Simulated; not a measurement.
# Li4Y4O8, PBE: a self-consistent calculation at fixed positions

Program: an electronic-structure code (development build), plane waves with its own PAW datasets. The cell is strained, with displaced atoms. It was generated, and needn't be a real material.

## Input

Lengths are in Å, energies in eV and positions fractional. Keys for the starting density, mixing and convergence are left out.

```yaml
crystal:
  lattice:
    - [6.405073, -0.030865, 0.040624]
    - [-0.031193, 6.310073, -0.003561]
    - [-3.094922, 0.011955, 5.561418]
  atoms:
    - { symbol: Li, position: [0.251965, 0.624285, 0.007818] }
    - { symbol: Li, position: [0.746642, 0.1239, 0.505419] }
    - { symbol: Li, position: [0.754455, 0.368401, 0.007942] }
    - { symbol: Li, position: [0.253936, 0.878044, 0.507236] }
    - { symbol: "Y", position: [0.256528, 0.133037, 0.00175] }
    - { symbol: "Y", position: [0.739816, 0.62173, 0.490425] }
    - { symbol: "Y", position: [0.740378, 0.869523, 0.988775] }
    - { symbol: "Y", position: [0.243258, 0.378696, 0.504575] }
    - { symbol: O, position: [0.997033, 0.156397, 0.199646] }
    - { symbol: O, position: [0.012114, 0.666441, 0.304341] }
    - { symbol: O, position: [0.996062, 0.857276, 0.794694] }
    - { symbol: O, position: [0.007918, 0.348162, 0.704523] }
    - { symbol: O, position: [0.444051, 0.099395, 0.747627] }
    - { symbol: O, position: [0.546481, 0.597421, 0.742947] }
    - { symbol: O, position: [0.541222, 0.902738, 0.240319] }
    - { symbol: O, position: [0.440509, 0.396354, 0.253937] }
kpoints:
  mp_grid: { grid: [3, 3, 3], shift: [0.5, 0.0, 0.0] }
magnetization:
  spin_polarized: false
scf:
  occupations: { method: gaussian, width: 0.011 }
  lower_state_search: "off"
hamiltonian:
  pseudopotentials: { kind: paw }
  xc: pbe
basis:
  ecutwfc: 420
```

## Result

- Free energy: -20778.6768 eV per cell, -1298.6673 eV per atom (its zero depends on the PAW datasets)
- Energy extrapolated to zero smearing: -20778.6768 eV per cell
- Valence electrons: 104
- k-points at the start of the run: 14
- Spin: not polarised

Electrons near each atom are the smooth valence density's integral over a sphere (radii in Å: Li 1.40, Y 1.40, O 0.95). The spheres may overlap, only waves up to 11 Å⁻¹ are summed, and the values aren't ionic charges.

| Atom | Electrons |
|---|---|
| Li 1 | 2.80 |
| Li 2 | 2.79 |
| Li 3 | 2.87 |
| Li 4 | 3.01 |
| Y 5 | 8.99 |
| Y 6 | 8.89 |
| Y 7 | 8.92 |
| Y 8 | 8.97 |
| O 9 | 5.64 |
| O 10 | 5.64 |
| O 11 | 5.63 |
| O 12 | 5.65 |
| O 13 | 5.66 |
| O 14 | 5.66 |
| O 15 | 5.65 |
| O 16 | 5.68 |

Long-wave Fourier components of the smooth valence density, as the integral over the cell of the density times exp(-iG·r), in electrons:

| h k l | d, Å | Re | Im |
|---|---|---|---|
| 0 1 0 | 6.310 | 0.04 | -0.44 |
| 1 0 0 | 5.616 | 0.20 | -1.48 |
| 0 0 1 | 5.581 | -0.30 | 0.35 |
| 1 0 -1 | 5.494 | -0.16 | 0.24 |
| 1 -1 0 | 4.214 | 17.9 | 1.25 |
| 0 1 -1 | 4.183 | 17.7 | -1.04 |
| 0 1 1 | 4.178 | 18.0 | -0.02 |
| 1 1 0 | 4.176 | -18.0 | -0.07 |
| 1 -1 -1 | 4.160 | -1.22 | -0.67 |
| 1 1 -1 | 4.127 | -3.01 | 0.42 |
| 1 0 1 | 3.253 | -0.71 | 0.48 |
| 2 0 -1 | 3.201 | -0.37 | 1.47 |
| 1 0 -2 | 3.182 | 3.38 | 0.07 |
| 0 2 0 | 3.155 | -1.32 | 0.70 |

This state isn't known to be the ground state.
